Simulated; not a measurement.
# NiP, a composed functional: a self-consistent calculation at fixed positions

Program: an electronic-structure code (development build), plane waves with its own PAW datasets. The cell is a known structure type with other elements put in, at an estimated volume. It was generated, and needn't be a real material.

## Input

Lengths are in Å, energies in eV and positions fractional. Keys for the starting density, mixing and convergence are left out.

```yaml
crystal:
  lattice:
    - [0.0, 3.34434663, 0.0]
    - [3.34434663, 0.0, 0.0]
    - [1.67217332, 1.67217332, -2.60275966]
  atoms:
    - { symbol: Ni, position: [0.0, 0.0, 0.0] }
    - { symbol: P, position: [0.428, 0.428, 0.144] }
kpoints:
  mp_grid: { grid: [6, 6, 7], shift: [0.0, 0.0, 0.5] }
magnetization:
  spin_polarized: false
scf:
  occupations: { method: fermi_dirac }
  lower_state_search: "off"
hamiltonian:
  pseudopotentials: { kind: paw }
  xc:
    exchange: { pbe: { weight: 1.0, kappa: 1.246, mu: 0.1864 } }
    correlation: pbesol
basis:
  ecutwfc: 420
```

## Result

- Free energy: -6588.1606 eV per cell, -3294.0803 eV per atom (its zero depends on the PAW datasets)
- Energy extrapolated to zero smearing: -6588.1409 eV per cell
- Valence electrons: 23
- k-points at the start of the run: 76
- Spin: not polarised

Electrons near each atom are the smooth valence density's integral over a sphere (radii in Å: Ni 1.38, P 1.39). The spheres may overlap, only waves up to 11 Å⁻¹ are summed, and the values aren't ionic charges.

| Atom | Electrons |
|---|---|
| Ni 1 | 17.78 |
| P 2 | 4.58 |

Long-wave Fourier components of the smooth valence density, as its integral over the cell times exp(-iG·r), in electrons:

| h k l | d, Å | Re | Im |
|---|---|---|---|
| 0 1 1 | 2.814 | 11.8 | 0.70 |
| 1 0 1 | 2.814 | 11.8 | 0.70 |
| 0 1 0 | 2.814 | 11.8 | -0.70 |
| 1 0 0 | 2.814 | 11.8 | -0.70 |
| 0 0 1 | 2.603 | 13.3 | -0.88 |
| 1 1 1 | 2.365 | 12.6 | 0.00 |
| 1 -1 0 | 2.365 | 12.6 | 0.00 |
| 1 1 2 | 1.750 | 9.27 | -0.01 |
| 1 -1 1 | 1.750 | 9.27 | -0.01 |
| 1 -1 -1 | 1.750 | 9.27 | 0.01 |
| 1 1 0 | 1.750 | 9.27 | 0.01 |
| 0 2 1 | 1.672 | 8.78 | 0.00 |
| 2 0 1 | 1.672 | 8.78 | 0.00 |
| 0 1 2 | 1.540 | 8.10 | -0.17 |

This state isn't known to be the ground state.
